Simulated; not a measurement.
# SSeO6Pb2, r2SCAN: a self-consistent calculation at fixed positions

Program: an electronic-structure code (development build), plane waves with its own PAW datasets. The cell is a crystal's, with a point defect. It was generated, and needn't be a real material.

## Input

Lengths are in Å, energies in eV and positions fractional. Keys for the starting density, mixing and convergence are left out.

```yaml
crystal:
  lattice:
    - [4.504259, -0.037517, -0.03684]
    - [-0.045536, 5.654165, 0.065069]
    - [-1.904627, 0.090374, 6.268586]
  atoms:
    - { symbol: S, position: [0.107193, 0.747804, 0.161751] }
    - { symbol: Se, position: [0.894603, 0.257619, 0.819538] }
    - { symbol: O, position: [0.685887, 0.749267, 0.123488] }
    - { symbol: O, position: [0.311219, 0.292652, 0.869978] }
    - { symbol: Pb, position: [0.635555, 0.260233, 0.286091] }
    - { symbol: Pb, position: [0.338892, 0.770604, 0.706719] }
    - { symbol: O, position: [0.220258, 0.543806, 0.322613] }
    - { symbol: O, position: [0.784949, 0.019412, 0.675539] }
    - { symbol: O, position: [0.814164, 0.506235, 0.670824] }
    - { symbol: O, position: [0.200523, 0.983033, 0.328543] }
kpoints:
  mp_grid: { grid: [4, 3, 3], shift: [0.0, 0.0, 0.0] }
magnetization:
  spin_polarized: false
scf:
  occupations: { method: fermi_dirac }
  lower_state_search: "off"
hamiltonian:
  pseudopotentials: { kind: paw }
  xc: r2scan
basis:
  ecutwfc: 500
```

## Result

- Free energy: -33632.1675 eV per cell, -3363.2168 eV per atom (its zero depends on the PAW datasets)
- Energy extrapolated to zero smearing: -33632.1675 eV per cell
- Valence electrons: 86
- k-points at the start of the run: 19
- Spin: not polarised

Electrons near each atom are the smooth valence density's integral over a sphere (radii in Å: S 1.32, Se 1.40, O 0.95, Pb 1.40). The spheres may overlap, only waves up to 11 Å⁻¹ are summed, and the values aren't ionic charges.

| Atom | Electrons |
|---|---|
| S 1 | 6.64 |
| Se 2 | 16.83 |
| O 3 | 5.56 |
| O 4 | 5.65 |
| Pb 5 | 11.69 |
| Pb 6 | 11.72 |
| O 7 | 5.86 |
| O 8 | 5.82 |
| O 9 | 5.78 |
| O 10 | 5.68 |

Long-wave Fourier components of the smooth valence density, as its integral over the cell times exp(-iG·r), in electrons:

| h k l | d, Å | Re | Im |
|---|---|---|---|
| 0 0 1 | 6.252 | 0.33 | 8.88 |
| 0 1 0 | 5.652 | -1.36 | -7.55 |
| 1 0 0 | 4.299 | 2.90 | 4.42 |
| 0 1 1 | 4.242 | 3.64 | -4.07 |
| 1 0 -1 | 4.170 | 7.58 | -5.61 |
| 0 1 -1 | 4.145 | -6.75 | -4.52 |
| 1 -1 0 | 3.436 | -16.0 | 5.27 |
| 1 1 0 | 3.407 | 15.1 | -5.76 |
| 1 -1 -1 | 3.395 | 24.2 | 10.6 |
| 1 1 -1 | 3.318 | -22.6 | -3.94 |
| 1 0 1 | 3.133 | -2.73 | 10.2 |
| 0 0 2 | 3.126 | -32.2 | 5.52 |
| 1 0 -2 | 2.987 | -11.1 | -6.94 |
| 0 2 0 | 2.826 | -17.6 | 3.04 |

This state isn't known to be the ground state.
